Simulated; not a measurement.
# Si2Pd2Y, r2SCAN with spin-orbit coupling: a self-consistent calculation at fixed positions

Program: an electronic-structure code (development build), plane waves with its own PAW datasets. The cell is a known structure type with other elements put in, at an estimated volume. It was generated, and needn't be a real material.

## Input

Lengths are in Å, energies in eV and positions fractional. Keys for the starting density, mixing and convergence are left out.

```yaml
crystal:
  lattice:
    - [0.0, 4.009741, 0.0]
    - [4.009741, 0.0, 0.0]
    - [2.004871, 2.004871, -5.342745]
  atoms:
    - { symbol: Si, position: [0.375, 0.375, 0.25] }
    - { symbol: Si, position: [0.625, 0.625, 0.75] }
    - { symbol: Pd, position: [0.75, 0.25, 0.5] }
    - { symbol: Pd, position: [0.25, 0.75, 0.5] }
    - { symbol: "Y", position: [0.0, 0.0, 0.0] }
kpoints:
  mp_grid: { grid: [5, 5, 4], shift: [0.5, 0.5, 0.5] }
magnetization:
  noncollinear: true
  spin_orbit: true
scf:
  occupations: { method: fermi_dirac }
hamiltonian:
  pseudopotentials: { kind: paw_fr }
  xc: r2scan
basis:
  ecutwfc: 500
```

## Result

- Free energy: -19094.2702 eV per cell, -3818.8540 eV per atom (its zero depends on the PAW datasets)
- Energy extrapolated to zero smearing: -19094.2204 eV per cell
- Valence electrons: 55
- k-points at the start of the run: 30
- Spin: spinor wavefunctions, with every site's spin moment under 0.01 μB

Electrons near each atom are the smooth valence density's integral over a sphere (radii in Å: Si 1.40, Pd 1.40, Y 1.40). The spheres may overlap, only waves up to 11 Å⁻¹ are summed, and the values aren't ionic charges.

| Atom | Electrons |
|---|---|
| Si 1 | 3.70 |
| Si 2 | 3.70 |
| Pd 3 | 17.68 |
| Pd 4 | 17.68 |
| Y 5 | 8.79 |

Long-wave Fourier components of the smooth valence density, as its integral over the cell times exp(-iG·r), in electrons:

| h k l | d, Å | Re | Im |
|---|---|---|---|
| 0 0 1 | 5.343 | -22.8 | 0.00 |
| 0 1 0 | 3.754 | 4.00 | 0.00 |
| 0 1 1 | 3.754 | 4.00 | 0.00 |
| 1 0 0 | 3.754 | 4.00 | 0.00 |
| 1 0 1 | 3.754 | 4.00 | 0.00 |
| 1 1 1 | 2.835 | -15.7 | 0.00 |
| 1 -1 0 | 2.835 | -15.7 | 0.00 |
| 0 0 2 | 2.671 | 24.1 | 0.00 |
| 0 1 2 | 2.663 | 5.48 | 0.00 |
| 1 0 2 | 2.663 | 5.48 | 0.00 |
| 0 1 -1 | 2.663 | 5.48 | 0.00 |
| 1 0 -1 | 2.663 | 5.48 | 0.00 |
| 1 1 0 | 2.505 | 23.8 | 0.00 |
| 1 1 2 | 2.505 | 23.8 | 0.00 |

This state isn't known to be the ground state.
